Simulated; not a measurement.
# Fe4C4O12, PBE +U: a self-consistent calculation at fixed positions

Program: an electronic-structure code (development build), plane waves with its own PAW datasets. The cell matches entry 9015260 of the Crystallography Open Database, at 1.036 times its volume per atom.

## Input

Lengths are in Å, energies in eV and positions fractional. Keys for the starting density, mixing and convergence are left out.

```yaml
crystal:
  lattice:
    - [2.29023904, 1.32226776, 4.57676472]
    - [-2.29023904, 1.32226776, 4.57676472]
    - [0.0, -5.28907105, 9.15352944]
  atoms:
    - { symbol: Fe, position: [0.0, 0.0, 0.0], spin: 4.0 }
    - { symbol: Fe, position: [0.0, 0.0, 0.5], spin: 4.0 }
    - { symbol: Fe, position: [0.5, 0.5, 0.25], spin: -4.0 }
    - { symbol: Fe, position: [0.5, 0.5, 0.75], spin: -4.0 }
    - { symbol: C, position: [0.25, 0.25, 0.125] }
    - { symbol: C, position: [0.25, 0.25, 0.625] }
    - { symbol: C, position: [0.75, 0.75, 0.375] }
    - { symbol: C, position: [0.75, 0.75, 0.875] }
    - { symbol: O, position: [0.5288, 0.9712, 0.125] }
    - { symbol: O, position: [0.5288, 0.9712, 0.625] }
    - { symbol: O, position: [0.25, 0.5288, 0.4856] }
    - { symbol: O, position: [0.25, 0.5288, 0.9856] }
    - { symbol: O, position: [0.9712, 0.25, 0.2644] }
    - { symbol: O, position: [0.9712, 0.25, 0.7644] }
    - { symbol: O, position: [0.4712, 0.0288, 0.375] }
    - { symbol: O, position: [0.4712, 0.0288, 0.875] }
    - { symbol: O, position: [0.75, 0.4712, 0.0144] }
    - { symbol: O, position: [0.75, 0.4712, 0.5144] }
    - { symbol: O, position: [0.0288, 0.75, 0.2356] }
    - { symbol: O, position: [0.0288, 0.75, 0.7356] }
kpoints:
  mp_grid: { grid: [5, 5, 3], shift: [0.0, 0.0, 0.0] }
magnetization:
  spin_polarized: true
scf:
  occupations: { method: fermi_dirac, width: 0.0314 }
hamiltonian:
  pseudopotentials: { kind: paw }
  xc: pbe
  hubbard:
    projectors: all-electron-ortho-atomic
    sites:
      - { species: Fe, l: d, u_eff: 3.85 }
      - { species: O, l: p, u_eff: 5.87 }
basis:
  ecutwfc: 420
```

## Result

- Free energy: -25694.6132 eV per cell, -1284.7307 eV per atom (its zero depends on the PAW datasets)
- Energy extrapolated to zero smearing: -25694.6132 eV per cell
- Valence electrons: 152
- k-points at the start of the run: 38
- Spin: collinear
- Total spin moment of the cell: about 0.0 μB

Electrons near each atom are the smooth valence density's integral over a sphere (radii in Å: Fe 1.40, C 1.06, O 0.95). The spheres may overlap, only waves up to 11 Å⁻¹ are summed, and the values aren't ionic charges. The spin moments are the program's own, from other spheres that don't overlap.

| Atom | Electrons | Spin moment, μB |
|---|---|---|
| Fe 1 | 15.86 | 3.41 |
| Fe 2 | 15.86 | 3.41 |
| Fe 3 | 15.86 | -3.41 |
| Fe 4 | 15.86 | -3.41 |
| C 5 | 6.02 | 0.00 |
| C 6 | 6.02 | 0.00 |
| C 7 | 6.02 | 0.00 |
| C 8 | 6.02 | 0.00 |
| O 9 | 6.12 | 0.00 |
| O 10 | 6.12 | 0.00 |
| O 11 | 6.12 | 0.00 |
| O 12 | 6.12 | 0.00 |
| O 13 | 6.12 | 0.00 |
| O 14 | 6.12 | 0.00 |
| O 15 | 6.12 | 0.00 |
| O 16 | 6.12 | 0.00 |
| O 17 | 6.12 | 0.00 |
| O 18 | 6.12 | 0.00 |
| O 19 | 6.12 | 0.00 |
| O 20 | 6.12 | 0.00 |

Long-wave Fourier components of the smooth valence density, as its integral over the cell times exp(-iG·r), in electrons:

| h k l | d, Å | Re | Im |
|---|---|---|---|
| 0 1 0 | 3.811 | -0.07 | 0.00 |
| 1 0 0 | 3.811 | 0.07 | 0.00 |
| 0 1 2 | 3.435 | 27.1 | 0.00 |
| 1 0 2 | 3.435 | 27.1 | 0.00 |
| 1 1 0 | 3.435 | 26.9 | 0.00 |
| 1 2 2 | 2.596 | 58.5 | 0.00 |
| 2 1 2 | 2.596 | 58.5 | 0.00 |
| 1 1 4 | 2.596 | 58.5 | 0.00 |
| 1 -1 0 | 2.290 | 24.4 | 0.00 |
| 0 1 -2 | 2.290 | 24.2 | 0.00 |
| 1 0 -2 | 2.290 | 24.2 | 0.00 |
| 2 2 4 | 2.288 | -10.8 | 0.00 |
| 1 2 4 | 2.258 | -0.40 | 0.00 |
| 2 1 4 | 2.258 | 0.39 | 0.00 |

This state isn't known to be the ground state.
